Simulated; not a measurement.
# TeZn, PBE with spin-orbit coupling: a self-consistent calculation at fixed positions

Program: an electronic-structure code (development build), plane waves with its own PAW datasets. The cell is a known structure type with other elements put in, then strained and with its atoms displaced. It was generated, and needn't be a real material.

## Input

Lengths are in Å, energies in eV and positions fractional. Keys for the starting density, mixing and convergence are left out.

```yaml
crystal:
  lattice:
    - [-0.020099, 2.937792, 2.758479]
    - [2.919458, 0.052109, 2.686271]
    - [3.08213, 3.028256, -0.110563]
  atoms:
    - { symbol: Te, position: [0.494096, 0.496896, 0.496966] }
    - { symbol: Zn, position: [0.00285, 0.981662, 0.011275] }
kpoints:
  mp_grid: { grid: [5, 6, 5], shift: [0.5, 0.5, 0.0] }
magnetization:
  noncollinear: true
  spin_orbit: true
scf:
  occupations: { method: methfessel_paxton, width: 0.196 }
hamiltonian:
  pseudopotentials: { kind: paw_fr }
  xc: pbe
basis:
  ecutwfc: 420
```

## Result

- Free energy: -10302.0675 eV per cell, -5151.0337 eV per atom (its zero depends on the PAW datasets)
- Energy extrapolated to zero smearing: -10302.0668 eV per cell
- Valence electrons: 28
- k-points at the start of the run: 75
- Spin: spinor wavefunctions, with every site's spin moment under 0.01 μB

Electrons near each atom are the smooth valence density's integral over a sphere (radii in Å: Te 1.40, Zn 1.40). The spheres may overlap, only waves up to 11 Å⁻¹ are summed, and the values aren't ionic charges.

| Atom | Electrons |
|---|---|
| Te 1 | 14.09 |
| Zn 2 | 11.02 |

Long-wave Fourier components of the smooth valence density, as the integral over the cell of the density times exp(-iG·r), in electrons:

| h k l | d, Å | Re | Im |
|---|---|---|---|
| 0 0 1 | 3.498 | -1.58 | -0.85 |
| 1 0 0 | 3.363 | -1.41 | -0.55 |
| 1 1 1 | 3.321 | -1.33 | -0.54 |
| 0 1 0 | 3.251 | -1.34 | 0.82 |
| 0 1 1 | 3.004 | 17.8 | 0.73 |
| 1 0 1 | 2.954 | 17.5 | -0.23 |
| 1 1 0 | 2.773 | 16.7 | 1.27 |
| 1 1 2 | 2.158 | 13.3 | 0.32 |
| 1 0 -1 | 2.104 | 13.0 | 0.47 |
| 1 -1 0 | 2.058 | 12.7 | -0.77 |
| 0 1 -1 | 2.033 | 12.5 | 1.20 |
| 2 1 1 | 2.011 | 12.4 | 0.73 |
| 1 2 1 | 1.977 | 12.1 | 1.46 |
| 0 1 2 | 1.855 | 0.65 | -0.48 |

This state isn't known to be the ground state.
